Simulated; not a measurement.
# Na4Ga4Pt4, a composed functional: a self-consistent calculation at fixed positions

Program: an electronic-structure code (development build), plane waves with its own PAW datasets. The cell is a known structure type with other elements put in, then strained and with its atoms displaced. It was generated, and needn't be a real material.

## Input

Lengths are in Å, energies in eV and positions fractional. Keys for the starting density, mixing and convergence are left out.

```yaml
crystal:
  lattice:
    - [7.056689, -0.000994, 0.000121]
    - [-0.000613, 4.352458, 0.000302]
    - [0.000128, 0.000517, 7.469086]
  atoms:
    - { symbol: Na, position: [0.013476, 0.217936, 0.690897] }
    - { symbol: Na, position: [0.49831, 0.836249, 0.216828] }
    - { symbol: Na, position: [0.481925, 0.203444, 0.768966] }
    - { symbol: Na, position: [0.013137, 0.751853, 0.374557] }
    - { symbol: Ga, position: [0.166507, 0.290815, 0.087284] }
    - { symbol: Ga, position: [0.361929, 0.719646, 0.577784] }
    - { symbol: Ga, position: [0.737094, 0.231017, 0.434515] }
    - { symbol: Ga, position: [0.843374, 0.6651, 0.918719] }
    - { symbol: Pt, position: [0.284473, 0.244861, 0.408359] }
    - { symbol: Pt, position: [0.202271, 0.707169, 0.935086] }
    - { symbol: Pt, position: [0.817755, 0.311708, 0.080773] }
    - { symbol: Pt, position: [0.733871, 0.733461, 0.624396] }
kpoints:
  mp_grid: { grid: [3, 4, 3], shift: [0.5, 0.0, 0.5] }
magnetization:
  spin_polarized: false
scf:
  occupations: { method: cold, width: 0.1763 }
  lower_state_search: "off"
hamiltonian:
  pseudopotentials: { kind: paw }
  xc: { exchange: { rpw86: 0.12, rpbe: 0.88 }, correlation: pbe }
basis:
  ecutwfc: 420
```

## Result

- Free energy: -71305.0169 eV per cell, -5942.0847 eV per atom (its zero depends on the PAW datasets)
- Energy extrapolated to zero smearing: -71305.0157 eV per cell
- Valence electrons: 160
- k-points at the start of the run: 19
- Spin: not polarised

Electrons near each atom are the smooth valence density's integral over a sphere (radii in Å: Na 1.40, Ga 1.40, Pt 1.40). The spheres may overlap, only waves up to 11 Å⁻¹ are summed, and the values aren't ionic charges.

| Atom | Electrons |
|---|---|
| Na 1 | 8.46 |
| Na 2 | 8.36 |
| Na 3 | 8.42 |
| Na 4 | 8.46 |
| Ga 5 | 12.56 |
| Ga 6 | 12.07 |
| Ga 7 | 11.96 |
| Ga 8 | 13.25 |
| Pt 9 | 17.05 |
| Pt 10 | 17.14 |
| Pt 11 | 17.39 |
| Pt 12 | 17.10 |

Long-wave Fourier components of the smooth valence density, as its integral over the cell times exp(-iG·r), in electrons:

| h k l | d, Å | Re | Im |
|---|---|---|---|
| 0 0 1 | 7.469 | -3.11 | 3.61 |
| 1 0 0 | 7.057 | 10.4 | -0.47 |
| 1 0 1 | 5.130 | 13.4 | -3.58 |
| 1 0 -1 | 5.129 | 26.2 | 0.07 |
| 0 1 0 | 4.353 | -11.4 | -1.39 |
| 0 1 1 | 3.761 | -32.9 | -2.65 |
| 0 1 -1 | 3.760 | 7.65 | 3.32 |
| 0 0 2 | 3.735 | 24.4 | -2.90 |
| 1 -1 0 | 3.705 | -8.75 | 1.88 |
| 1 1 0 | 3.704 | -11.7 | -7.31 |
| 2 0 0 | 3.528 | -34.0 | 13.1 |
| 1 -1 -1 | 3.319 | -21.8 | -10.4 |
| 1 -1 1 | 3.319 | -12.8 | 3.89 |
| 1 1 1 | 3.319 | -2.84 | -4.47 |

This state isn't known to be the ground state.
